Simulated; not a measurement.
# Cr4, a composed functional: a self-consistent calculation at fixed positions

Program: an electronic-structure code (development build), plane waves with its own PAW datasets. The cell is strained, with displaced atoms. It was generated, and needn't be a real material.

## Input

Lengths are in Å, energies in eV and positions fractional. Keys for the starting density, mixing and convergence are left out.

```yaml
crystal:
  lattice:
    - [-0.033659, 3.002092, 2.916643]
    - [4.279353, -1.437152, 1.343939]
    - [1.485878, 1.492634, -1.466739]
  atoms:
    - { symbol: Cr, position: [0.990716, 0.99862, 0.999136], spin: 3.0 }
    - { symbol: Cr, position: [0.007029, 0.501314, 0.508959], spin: -3.0 }
    - { symbol: Cr, position: [0.502438, 0.262895, 0.184791], spin: 3.0 }
    - { symbol: Cr, position: [0.506267, 0.775819, 0.715658], spin: -3.0 }
kpoints:
  mp_grid: { grid: [4, 4, 7], shift: [0, 0, 0] }
magnetization:
  spin_polarized: true
scf:
  occupations: { method: fermi_dirac, width: 0.012 }
hamiltonian:
  pseudopotentials: { kind: paw }
  xc: { exchange: pbe, correlation: pbe, exx: { coeff: 0.083 } }
basis:
  ecutwfc: 420
```

## Result

- Free energy: -13507.7589 eV per cell, -3376.9397 eV per atom (its zero depends on the PAW datasets)
- Energy extrapolated to zero smearing: -13507.7589 eV per cell
- Valence electrons: 56
- k-points at the start of the run: 58
- Spin: collinear
- Total spin moment of the cell: about 0.0 μB

Electrons near each atom are the smooth valence density's integral over a sphere (radii in Å: Cr 1.40). The spheres may overlap, only waves up to 11 Å⁻¹ are summed, and the values aren't ionic charges. The spin moments are the program's own, from other spheres that don't overlap.

| Atom | Electrons | Spin moment, μB |
|---|---|---|
| Cr 1 | 13.81 | -0.02 |
| Cr 2 | 13.74 | -0.01 |
| Cr 3 | 13.76 | 0.01 |
| Cr 4 | 13.79 | -0.01 |

Long-wave Fourier components of the smooth valence density, as its integral over the cell times exp(-iG·r), in electrons:

| h k l | d, Å | Re | Im |
|---|---|---|---|
| 0 1 0 | 4.626 | 0.94 | 0.08 |
| 1 0 0 | 4.183 | -0.02 | 0.78 |
| 1 -1 0 | 3.151 | -0.56 | 0.79 |
| 1 1 0 | 3.057 | -1.01 | 1.29 |
| 0 0 1 | 2.522 | 1.53 | 1.00 |
| 0 1 1 | 2.410 | 0.42 | -3.37 |
| 0 2 0 | 2.313 | 0.49 | 3.64 |
| 1 0 1 | 2.179 | -1.46 | 0.74 |
| 1 0 -1 | 2.141 | -1.12 | 0.69 |
| 2 0 0 | 2.092 | 27.2 | -0.55 |
| 1 1 1 | 2.091 | 27.0 | 1.96 |
| 1 -1 -1 | 2.086 | 26.9 | -2.49 |
| 0 1 -1 | 2.059 | 25.6 | -5.30 |
| 1 -2 0 | 2.051 | 26.4 | 2.95 |

This state isn't known to be the ground state.
